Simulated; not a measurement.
# RbZrH3, PBE: a self-consistent calculation at fixed positions

Program: an electronic-structure code (development build), plane waves with its own PAW datasets. The cell is a known structure type with other elements put in, then strained and with its atoms displaced. It was generated, and needn't be a real material.

## Input

Lengths are in Å, energies in eV and positions fractional. Keys for the starting density, mixing and convergence are left out.

```yaml
crystal:
  lattice:
    - [4.495341, 0.095696, 0.004516]
    - [0.095696, 4.536228, -0.101371]
    - [0.004516, -0.101371, 4.416081]
  atoms:
    - { symbol: Rb, position: [0.960193, 0.989886, 0.998402] }
    - { symbol: Zr, position: [0.439457, 0.504144, 0.523357] }
    - { symbol: H, position: [0.997137, 0.500655, 0.48428] }
    - { symbol: H, position: [0.536455, 0.956315, 0.501671] }
    - { symbol: H, position: [0.486205, 0.443478, 0.035712] }
kpoints:
  mp_grid: { grid: [4, 4, 4], shift: [0.5, 0.5, 0.5] }
magnetization:
  spin_polarized: false
scf:
  occupations: { method: cold, width: 0.0325 }
  lower_state_search: "off"
hamiltonian:
  pseudopotentials: { kind: paw }
  xc: pbe
basis:
  ecutwfc: 420
```

## Result

- Free energy: -7497.9993 eV per cell, -1499.5999 eV per atom (its zero depends on the PAW datasets)
- Energy extrapolated to zero smearing: -7497.9986 eV per cell
- Valence electrons: 24
- k-points at the start of the run: 32
- Spin: not polarised

Electrons near each atom are the smooth valence density's integral over a sphere (radii in Å: Rb 1.40, Zr 1.40, H 0.66). The spheres may overlap, only waves up to 11 Å⁻¹ are summed, and the values aren't ionic charges.

| Atom | Electrons |
|---|---|
| Rb 1 | 7.48 |
| Zr 2 | 9.81 |
| H 3 | 0.65 |
| H 4 | 0.62 |
| H 5 | 0.63 |

Long-wave Fourier components of the smooth valence density, as its integral over the cell times exp(-iG·r), in electrons:

| h k l | d, Å | Re | Im |
|---|---|---|---|
| 0 1 0 | 4.530 | -3.12 | 0.57 |
| 1 0 0 | 4.492 | -2.68 | -1.47 |
| 0 0 1 | 4.413 | -3.04 | 0.96 |
| 1 1 0 | 3.260 | 9.45 | 3.93 |
| 0 1 -1 | 3.235 | 10.2 | 0.22 |
| 1 0 1 | 3.154 | 9.47 | 2.45 |
| 1 0 -1 | 3.143 | 8.81 | 3.82 |
| 1 -1 0 | 3.124 | 9.19 | 3.45 |
| 0 1 1 | 3.091 | 9.53 | -0.97 |
| 1 1 -1 | 2.660 | 0.76 | -0.99 |
| 1 -1 1 | 2.591 | 0.34 | -1.21 |
| 1 1 1 | 2.585 | 0.32 | 0.28 |
| 1 -1 -1 | 2.510 | 0.94 | -2.31 |
| 0 2 0 | 2.265 | 8.08 | 0.80 |

This state isn't known to be the ground state.
